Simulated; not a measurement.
# GaP, PBE: a self-consistent calculation at fixed positions

Program: an electronic-structure code (development build), plane waves with its own PAW datasets. The cell is a known structure type with other elements put in, at an estimated volume. It was generated, and needn't be a real material.

## Input

Lengths are in Å, energies in eV and positions fractional. Keys for the starting density, mixing and convergence are left out.

```yaml
crystal:
  lattice:
    - [0.0, 2.74514, 2.74514]
    - [2.74514, 0.0, 2.74514]
    - [2.74514, 2.74514, 0.0]
  atoms:
    - { symbol: Ga, position: [0.0, 0.0, 0.0] }
    - { symbol: P, position: [0.25, 0.25, 0.25] }
kpoints:
  mp_grid: { grid: [6, 6, 6], shift: [0.0, 0.0, 0.0] }
magnetization:
  spin_polarized: false
scf:
  occupations: { method: fermi_dirac }
  lower_state_search: "off"
hamiltonian:
  pseudopotentials: { kind: paw }
  xc: pbe
basis:
  ecutwfc: 420
```

## Result

- Free energy: -4539.5431 eV per cell, -2269.7715 eV per atom (its zero depends on the PAW datasets)
- Energy extrapolated to zero smearing: -4539.5430 eV per cell
- Valence electrons: 18
- k-points at the start of the run: 16
- Spin: not polarised

Electrons near each atom are the smooth valence density's integral over a sphere (radii in Å: Ga 1.40, P 1.39). The spheres may overlap, only waves up to 11 Å⁻¹ are summed, and the values aren't ionic charges.

| Atom | Electrons |
|---|---|
| Ga 1 | 12.27 |
| P 2 | 4.64 |

Long-wave Fourier components of the smooth valence density, as its integral over the cell times exp(-iG·r), in electrons:

| h k l | d, Å | Re | Im |
|---|---|---|---|
| 0 0 1 | 3.170 | 9.33 | -2.05 |
| 0 1 0 | 3.170 | 9.33 | -2.05 |
| 1 0 0 | 3.170 | 9.33 | -2.05 |
| 1 1 1 | 3.170 | 9.33 | 2.05 |
| 0 1 1 | 2.745 | 7.18 | 0.00 |
| 1 0 1 | 2.745 | 7.18 | 0.00 |
| 1 1 0 | 2.745 | 7.18 | 0.00 |
| 0 1 -1 | 1.941 | 6.99 | 0.00 |
| 1 0 -1 | 1.941 | 6.99 | 0.00 |
| 1 1 2 | 1.941 | 6.99 | 0.00 |
| 1 2 1 | 1.941 | 6.99 | 0.00 |
| 1 -1 0 | 1.941 | 6.99 | 0.00 |
| 2 1 1 | 1.941 | 6.99 | 0.00 |
| 0 1 2 | 1.655 | 5.85 | -0.13 |

This state isn't known to be the ground state.
